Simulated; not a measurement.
# Sr2MoFeO6, r2SCAN +U: a self-consistent calculation at fixed positions

Program: an electronic-structure code (development build), plane waves with its own PAW datasets. The cell is strained, with displaced atoms. It was generated, and needn't be a real material.

## Input

Lengths are in Å, energies in eV and positions fractional. Keys for the starting density, mixing and convergence are left out.

```yaml
crystal:
  lattice:
    - [0.006672, 5.627036, 0.036143]
    - [5.732234, 0.006672, 0.043974]
    - [2.838254, 2.791211, -3.908393]
  atoms:
    - { symbol: Sr, position: [0.768626, 0.263398, 0.509089] }
    - { symbol: Sr, position: [0.22216, 0.728217, 0.533874] }
    - { symbol: Mo, position: [0.485048, 0.497473, 0.020033] }
    - { symbol: Fe, position: [0.965811, 0.998292, 0.017986] }
    - { symbol: O, position: [0.24175, 0.239882, 0.48734] }
    - { symbol: O, position: [0.74444, 0.778459, 0.505445] }
    - { symbol: O, position: [0.281977, 0.272161, 0.014193] }
    - { symbol: O, position: [0.236794, 0.746056, 0.987712] }
    - { symbol: O, position: [0.767365, 0.745435, 0.998325] }
    - { symbol: O, position: [0.758406, 0.25039, 0.996759] }
kpoints:
  mp_grid: { grid: [4, 4, 5], shift: [0.0, 0.0, 0.5] }
magnetization:
  spin_polarized: true
scf:
  occupations: { method: cold, width: 0.0273 }
hamiltonian:
  pseudopotentials: { kind: paw }
  xc: r2scan
  hubbard:
    projectors: all-electron-ortho-atomic
    sites:
      - { species: Fe, l: d, u_eff: 2.49 }
      - { species: Mo, l: d, u_eff: 1.88 }
    double_counting: amf
basis:
  ecutwfc: 500
```

## Result

- Free energy: -19985.0213 eV per cell, -1998.5021 eV per atom (its zero depends on the PAW datasets)
- Energy extrapolated to zero smearing: -19985.0213 eV per cell
- Valence electrons: 86
- k-points at the start of the run: 42
- Spin: collinear, with every site's spin moment under 0.01 μB

Electrons near each atom are the smooth valence density's integral over a sphere (radii in Å: Sr 1.40, Mo 1.40, Fe 1.40, O 0.95). The spheres may overlap, only waves up to 11 Å⁻¹ are summed, and the values aren't ionic charges.

| Atom | Electrons |
|---|---|
| Sr 1 | 8.01 |
| Sr 2 | 8.00 |
| Mo 3 | 13.66 |
| Fe 4 | 16.21 |
| O 5 | 5.78 |
| O 6 | 5.74 |
| O 7 | 5.84 |
| O 8 | 5.71 |
| O 9 | 5.75 |
| O 10 | 5.76 |

Long-wave Fourier components of the smooth valence density, as the integral over the cell of the density times exp(-iG·r), in electrons:

| h k l | d, Å | Re | Im |
|---|---|---|---|
| 0 1 0 | 4.673 | 1.95 | 0.03 |
| 1 0 0 | 4.610 | 5.29 | 2.21 |
| 0 1 1 | 4.604 | -0.18 | -0.13 |
| 1 0 1 | 4.554 | 1.60 | 2.03 |
| 1 1 1 | 4.020 | 20.9 | 5.67 |
| 1 -1 0 | 4.011 | 20.0 | 3.30 |
| 0 0 1 | 3.948 | 20.4 | -1.11 |
| 0 2 1 | 2.866 | 17.8 | -2.52 |
| 1 1 0 | 2.845 | 17.6 | 5.91 |
| 1 -1 1 | 2.816 | 17.6 | -3.22 |
| 2 0 1 | 2.813 | 17.6 | 6.44 |
| 1 -1 -1 | 2.811 | 17.0 | 5.20 |
| 1 1 2 | 2.789 | 18.0 | 0.43 |
| 1 2 1 | 2.446 | 9.34 | 0.23 |

This state isn't known to be the ground state.
